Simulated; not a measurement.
# Rh3Pa, r2SCAN +U: a self-consistent calculation at fixed positions

Program: an electronic-structure code (development build), plane waves with its own PAW datasets. The cell matches entry 1523566 of the Crystallography Open Database, at 1.003 times its volume per atom.

## Input

Lengths are in Å, energies in eV and positions fractional. Keys for the starting density, mixing and convergence are left out.

```yaml
crystal:
  lattice:
    - [4.040459, 0.0, 0.0]
    - [0.0, 4.040459, 0.0]
    - [0.0, 0.0, 4.040459]
  atoms:
    - { symbol: Rh, position: [0.0, 0.5, 0.5] }
    - { symbol: Rh, position: [0.5, 0.0, 0.5] }
    - { symbol: Rh, position: [0.5, 0.5, 0.0] }
    - { symbol: Pa, position: [0.0, 0.0, 0.0] }
kpoints:
  mp_grid: { grid: [5, 5, 5], shift: [0.5, 0.5, 0.5] }
magnetization:
  spin_polarized: false
scf:
  occupations: { method: fermi_dirac }
  lower_state_search: "off"
hamiltonian:
  pseudopotentials: { kind: paw }
  xc: r2scan
  hubbard:
    projectors: all-electron-ortho-atomic
    sites: [{ species: Pa, l: f, u_eff: 4.8 }]
basis:
  ecutwfc: 500
```

## Result

- Free energy: -32904.2167 eV per cell, -8226.0542 eV per atom (its zero depends on the PAW datasets)
- Energy extrapolated to zero smearing: -32904.1604 eV per cell
- Valence electrons: 64
- k-points at the start of the run: 10
- Spin: not polarised

Electrons near each atom are the smooth valence density's integral over a sphere (radii in Å: Rh 1.40, Pa 1.40). The spheres may overlap, only waves up to 11 Å⁻¹ are summed, and the values aren't ionic charges.

| Atom | Electrons |
|---|---|
| Rh 1 | 16.46 |
| Rh 2 | 16.46 |
| Rh 3 | 16.46 |
| Pa 4 | 9.77 |

Eigenvalues of the Hubbard occupation matrices (for one spin):

- Pa 4 5f: 0.06 0.06 0.06 0.07 0.10 0.10 0.10

Long-wave Fourier components of the smooth valence density, as its integral over the cell times exp(-iG·r), in electrons:

| h k l | d, Å | Re | Im |
|---|---|---|---|
| 0 0 1 | 4.040 | -6.03 | 0.00 |
| 0 1 0 | 4.040 | -6.03 | 0.00 |
| 1 0 0 | 4.040 | -6.03 | 0.00 |
| 0 1 1 | 2.857 | -6.19 | 0.00 |
| 0 1 -1 | 2.857 | -6.19 | 0.00 |
| 1 0 1 | 2.857 | -6.19 | 0.00 |
| 1 0 -1 | 2.857 | -6.19 | 0.00 |
| 1 1 0 | 2.857 | -6.19 | 0.00 |
| 1 -1 0 | 2.857 | -6.19 | 0.00 |
| 1 1 1 | 2.333 | 27.2 | 0.00 |
| 1 1 -1 | 2.333 | 27.2 | 0.00 |
| 1 -1 1 | 2.333 | 27.2 | 0.00 |
| 1 -1 -1 | 2.333 | 27.2 | 0.00 |
| 0 0 2 | 2.020 | 21.8 | 0.00 |

This state isn't known to be the ground state.
